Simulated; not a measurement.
# O2, PBE: a self-consistent calculation at fixed positions

Program: an electronic-structure code (development build), plane waves with its own PAW datasets. The system is an isolated atom, molecule or cluster in a periodic box.

## Input

Lengths are in Å, energies in eV and positions fractional. Keys for the starting density, mixing and convergence are left out.

```yaml
crystal:
  lattice:
    - [9.712995, 0.0, 0.0]
    - [0.0, 9.484766, 0.0]
    - [0.0, 0.0, 7.423544]
  atoms:
    - { symbol: O, position: [0.274575, 0.312402, 0.570738] }
    - { symbol: O, position: [0.303493, 0.478975, 0.495914] }
kpoints:
  mp_grid: { grid: [1, 1, 1], shift: [0.0, 0.0, 0.0] }
magnetization:
  spin_polarized: false
scf:
  occupations: { method: fermi_dirac }
  lower_state_search: "off"
hamiltonian:
  pseudopotentials: { kind: paw }
  xc: pbe
basis:
  ecutwfc: 420
```

## Result

- Free energy: -1125.9509 eV per cell, -562.9755 eV per atom (its zero depends on the PAW datasets)
- Energy extrapolated to zero smearing: -1125.8123 eV per cell
- Valence electrons: 12
- k-points at the start of the run: 1
- Spin: not polarised

Electrons near each atom are the smooth valence density's integral over a sphere (radii in Å: O 0.95). The spheres may overlap, only waves up to 11 Å⁻¹ are summed, and the values aren't ionic charges.

| Atom | Electrons |
|---|---|
| O 1 | 5.10 |
| O 2 | 5.10 |

Long-wave Fourier components of the smooth valence density, as its integral over the cell times exp(-iG·r), in electrons:

| h k l | d, Å | Re | Im |
|---|---|---|---|
| 1 0 0 | 9.713 | -2.79 | -11.2 |
| 0 1 0 | 9.485 | -7.94 | -6.11 |
| 0 0 1 | 7.423 | -10.7 | 2.27 |
| 1 1 0 | 6.786 | -3.64 | 8.36 |
| 1 -1 0 | 6.786 | 7.92 | 6.27 |
| 1 0 1 | 5.898 | 4.71 | 9.63 |
| 1 0 -1 | 5.898 | 0.37 | 10.3 |
| 0 1 1 | 5.846 | 9.36 | 4.48 |
| 0 1 -1 | 5.846 | 5.13 | 6.02 |
| 1 1 1 | 5.009 | 1.94 | -9.51 |
| 1 1 -1 | 5.009 | 4.03 | -5.66 |
| 1 -1 1 | 5.009 | -7.37 | -3.66 |
| 1 -1 -1 | 5.009 | -6.52 | -7.88 |
| 2 0 0 | 4.856 | -8.97 | 4.79 |

This state isn't known to be the ground state.
